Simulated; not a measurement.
# Ni23RhMo8, r2SCAN: a self-consistent calculation at fixed positions

Program: an electronic-structure code (development build), plane waves with its own PAW datasets. The cell is a crystal's, with a point defect. It was generated, and needn't be a real material.

## Input

Lengths are in Å, energies in eV and positions fractional. Keys for the starting density, mixing and convergence are left out.

```yaml
crystal:
  lattice:
    - [5.157842, -0.039698, -0.057348]
    - [-0.116661, 8.797507, 4.524135]
    - [-0.100744, -0.046139, 9.135983]
  atoms:
    - { symbol: Ni, position: [0.262249, 0.978788, 0.092412] }
    - { symbol: Ni, position: [0.263761, 0.995272, 0.581574] }
    - { symbol: Ni, position: [0.236488, 0.494598, 0.342513] }
    - { symbol: Ni, position: [0.256211, 0.513252, 0.823324] }
    - { symbol: Ni, position: [0.758861, 0.970813, 0.098949] }
    - { symbol: Ni, position: [0.743642, 0.982262, 0.588706] }
    - { symbol: Ni, position: [0.76782, 0.516303, 0.33394] }
    - { symbol: Ni, position: [0.732092, 0.501356, 0.844341] }
    - { symbol: Ni, position: [0.741527, 0.253144, 0.287553] }
    - { symbol: Ni, position: [0.743327, 0.228255, 0.796553] }
    - { symbol: Ni, position: [0.71327, 0.752982, 0.049969] }
    - { symbol: Ni, position: [0.760138, 0.764881, 0.537373] }
    - { symbol: Rh, position: [0.288781, 0.26225, 0.289062] }
    - { symbol: Ni, position: [0.252157, 0.245337, 0.803508] }
    - { symbol: Ni, position: [0.212555, 0.775016, 0.02343] }
    - { symbol: Ni, position: [0.256614, 0.756094, 0.545329] }
    - { symbol: Ni, position: [0.99681, 0.246158, 0.037035] }
    - { symbol: Ni, position: [0.984155, 0.260948, 0.522848] }
    - { symbol: Ni, position: [0.019668, 0.741954, 0.320036] }
    - { symbol: Ni, position: [0.046528, 0.745079, 0.813115] }
    - { symbol: Ni, position: [0.51972, 0.992563, 0.317376] }
    - { symbol: Ni, position: [0.49131, 0.99169, 0.845855] }
    - { symbol: Ni, position: [0.492919, 0.51223, 0.072408] }
    - { symbol: Ni, position: [0.518264, 0.515279, 0.567015] }
    - { symbol: Mo, position: [0.012683, 0.001878, 0.319075] }
    - { symbol: Mo, position: [0.014281, 0.990506, 0.836164] }
    - { symbol: Mo, position: [0.000507, 0.503094, 0.073821] }
    - { symbol: Mo, position: [0.999817, 0.503968, 0.579605] }
    - { symbol: Mo, position: [0.474852, 0.2419, 0.061411] }
    - { symbol: Mo, position: [0.501532, 0.234454, 0.554068] }
    - { symbol: Mo, position: [0.506757, 0.751859, 0.291539] }
    - { symbol: Mo, position: [0.481966, 0.742631, 0.796609] }
kpoints:
  mp_grid: { grid: [4, 2, 3], shift: [0.5, 0.5, 0.0] }
magnetization:
  spin_polarized: false
scf:
  occupations: { method: gaussian, width: 0.1469 }
  lower_state_search: "off"
hamiltonian:
  pseudopotentials: { kind: paw }
  xc: r2scan
basis:
  ecutwfc: 500
```

## Result

- Free energy: -180593.4931 eV per cell, -5643.5467 eV per atom (its zero depends on the PAW datasets)
- Energy extrapolated to zero smearing: -180593.3460 eV per cell
- Valence electrons: 543
- k-points at the start of the run: 12
- Spin: not polarised

Electrons near each atom are the smooth valence density's integral over a sphere (radii in Å: Ni 1.38, Rh 1.40, Mo 1.40). The spheres may overlap, only waves up to 11 Å⁻¹ are summed, and the values aren't ionic charges.

| Atom | Electrons |
|---|---|
| Ni 1 | 18.00 |
| Ni 2 | 17.80 |
| Ni 3 | 17.82 |
| Ni 4 | 17.89 |
| Ni 5 | 17.95 |
| Ni 6 | 17.70 |
| Ni 7 | 17.85 |
| Ni 8 | 17.75 |
| Ni 9 | 17.88 |
| Ni 10 | 17.69 |
| Ni 11 | 17.88 |
| Ni 12 | 17.81 |
| Rh 13 | 16.60 |
| Ni 14 | 17.68 |
| Ni 15 | 18.13 |
| Ni 16 | 17.89 |
| Ni 17 | 17.74 |
| Ni 18 | 17.74 |
| Ni 19 | 17.98 |
| Ni 20 | 18.13 |
| Ni 21 | 18.00 |
| Ni 22 | 17.91 |
| Ni 23 | 17.88 |
| Ni 24 | 17.77 |
| Mo 25 | 12.62 |
| Mo 26 | 12.69 |
| Mo 27 | 12.60 |
| Mo 28 | 12.59 |
| Mo 29 | 12.69 |
| Mo 30 | 12.59 |
| Mo 31 | 12.74 |
| Mo 32 | 12.77 |

Long-wave Fourier components of the smooth valence density, as the integral over the cell of the density times exp(-iG·r), in electrons:

| h k l | d, Å | Re | Im |
|---|---|---|---|
| 0 1 0 | 8.819 | 5.58 | 17.9 |
| 0 0 1 | 8.145 | 3.90 | -3.99 |
| 0 1 1 | 8.077 | 3.94 | -0.25 |
| 1 0 0 | 5.156 | -6.96 | -4.68 |
| 0 1 -1 | 4.967 | 7.14 | 0.31 |
| 0 2 1 | 4.921 | 9.96 | 0.26 |
| 0 1 2 | 4.567 | 7.54 | -4.76 |
| 1 -1 0 | 4.482 | -12.2 | -1.71 |
| 1 1 0 | 4.422 | 1.11 | 0.70 |
| 0 2 0 | 4.410 | 1.23 | 9.08 |
| 1 -1 -1 | 4.400 | 5.46 | 2.09 |
| 1 0 -1 | 4.382 | -14.7 | -6.20 |
| 1 0 1 | 4.332 | 8.50 | -8.54 |
| 1 1 1 | 4.295 | 7.10 | 6.08 |

This state isn't known to be the ground state. Spin polarisation was switched off, and a magnetic state may lie much lower.
